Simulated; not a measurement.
# Ni2Si2Tm, r2SCAN: a self-consistent calculation at fixed positions

Program: an electronic-structure code (development build), plane waves with its own PAW datasets. The cell matches entry 1537820 of the Crystallography Open Database, at 1.047 times its volume per atom.

## Input

Lengths are in Å, energies in eV and positions fractional. Keys for the starting density, mixing and convergence are left out.

```yaml
crystal:
  lattice:
    - [-1.98691455, 1.98691455, 4.83073041]
    - [1.98691455, -1.98691455, 4.83073041]
    - [1.98691455, 1.98691455, -4.83073041]
  atoms:
    - { symbol: Ni, position: [0.75, 0.25, 0.5] }
    - { symbol: Ni, position: [0.25, 0.75, 0.5] }
    - { symbol: Si, position: [0.375, 0.375, 0.0] }
    - { symbol: Si, position: [0.625, 0.625, 0.0] }
    - { symbol: Tm, position: [0.0, 0.0, 0.0] }
kpoints:
  mp_grid: { grid: [5, 5, 6], shift: [0.0, 0.0, 0.0] }
magnetization:
  spin_polarized: false
scf:
  occupations: { method: fermi_dirac }
  lower_state_search: standard
hamiltonian:
  pseudopotentials: { kind: paw }
  xc: r2scan
basis:
  ecutwfc: 500
```

## Result

- Free energy: -25894.6005 eV per cell, -5178.9201 eV per atom (its zero depends on the PAW datasets)
- Energy extrapolated to zero smearing: -25894.4092 eV per cell
- Valence electrons: 67
- k-points at the start of the run: 76 (the crystal's symmetry wasn't imposed)
- Spin: not polarised

Electrons near each atom are the smooth valence density's integral over a sphere (radii in Å: Ni 1.38, Si 1.40, Tm 1.40). The spheres may overlap, only waves up to 11 Å⁻¹ are summed, and the values aren't ionic charges.

| Atom | Electrons |
|---|---|
| Ni 1 | 17.95 |
| Ni 2 | 17.95 |
| Si 3 | 3.71 |
| Si 4 | 3.71 |
| Tm 5 | 20.85 |

Long-wave Fourier components of the smooth valence density, as its integral over the cell times exp(-iG·r), in electrons:

| h k l | d, Å | Re | Im |
|---|---|---|---|
| 1 1 -1 | 4.831 | -12.7 | 0.00 |
| 0 1 -1 | 3.675 | 15.0 | 0.00 |
| 1 0 0 | 3.675 | 15.0 | 0.00 |
| 0 1 0 | 3.675 | 15.0 | 0.00 |
| 1 0 -1 | 3.675 | 15.0 | 0.00 |
| 0 0 1 | 2.810 | -9.55 | 0.00 |
| 1 -1 0 | 2.810 | -9.56 | 0.00 |
| 1 2 -2 | 2.502 | 14.8 | 0.00 |
| 1 2 -1 | 2.502 | 14.8 | 0.00 |
| 2 1 -1 | 2.502 | 14.8 | 0.00 |
| 2 1 -2 | 2.502 | 14.8 | 0.00 |
| 0 2 -1 | 2.429 | 37.9 | 0.00 |
| 1 1 0 | 2.429 | 37.9 | 0.00 |
| 1 1 -2 | 2.429 | 37.9 | 0.00 |

This state isn't known to be the ground state.
